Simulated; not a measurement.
# Ni2F2, r2SCAN: a self-consistent calculation at fixed positions

Program: an electronic-structure code (development build), plane waves with its own PAW datasets. The cell is a known structure type with other elements put in, at an estimated volume. It was generated, and needn't be a real material.

## Input

Lengths are in Å, energies in eV and positions fractional. Keys for the starting density, mixing and convergence are left out.

```yaml
crystal:
  lattice:
    - [2.93409209, 2.93409209, 0.0]
    - [2.93409209, -2.93409209, 0.0]
    - [0.0, 0.0, 5.08576048]
  atoms:
    - { symbol: Ni, position: [0.0, 0.0, 0.0], spin: 2.0 }
    - { symbol: Ni, position: [0.5, 0.5, 0.0], spin: 2.0 }
    - { symbol: F, position: [0.0, 0.5, 0.5] }
    - { symbol: F, position: [0.5, 0.0, 0.5] }
kpoints:
  mp_grid: { grid: [4, 4, 4], shift: [0.0, 0.0, 0.5] }
magnetization:
  spin_polarized: true
scf:
  occupations: { method: fermi_dirac }
hamiltonian:
  pseudopotentials: { kind: paw }
  xc: r2scan
basis:
  ecutwfc: 500
```

## Result

- Free energy: -13301.0089 eV per cell, -3325.2522 eV per atom (its zero depends on the PAW datasets)
- Energy extrapolated to zero smearing: -13300.9415 eV per cell
- Valence electrons: 50
- k-points at the start of the run: 12
- Spin: collinear
- Total spin moment of the cell: about 2.2 μB

Electrons near each atom are the smooth valence density's integral over a sphere (radii in Å: Ni 1.38, F 0.96). The spheres may overlap, only waves up to 11 Å⁻¹ are summed, and the values aren't ionic charges. The spin moments are the program's own, from other spheres that don't overlap.

| Atom | Electrons | Spin moment, μB |
|---|---|---|
| Ni 1 | 16.63 | 1.36 |
| Ni 2 | 16.63 | 1.36 |
| F 3 | 6.51 | -0.24 |
| F 4 | 6.51 | -0.24 |

Long-wave Fourier components of the smooth valence density, as its integral over the cell times exp(-iG·r), in electrons:

| h k l | d, Å | Re | Im |
|---|---|---|---|
| 0 0 1 | 5.086 | 18.5 | 0.00 |
| 1 1 0 | 2.934 | 15.7 | 0.00 |
| 1 -1 0 | 2.934 | 15.7 | 0.00 |
| 0 0 2 | 2.543 | 35.0 | 0.00 |
| 1 1 1 | 2.542 | 34.6 | 0.00 |
| 1 1 -1 | 2.542 | 34.6 | 0.00 |
| 1 -1 1 | 2.542 | 34.6 | 0.00 |
| 1 -1 -1 | 2.542 | 34.6 | 0.00 |
| 2 0 0 | 2.075 | 29.7 | 0.00 |
| 0 2 0 | 2.075 | 29.7 | 0.00 |
| 1 1 2 | 1.922 | 13.2 | 0.00 |
| 1 1 -2 | 1.922 | 13.2 | 0.00 |
| 1 -1 2 | 1.922 | 13.2 | 0.00 |
| 1 -1 -2 | 1.922 | 13.2 | 0.00 |

This state isn't known to be the ground state.
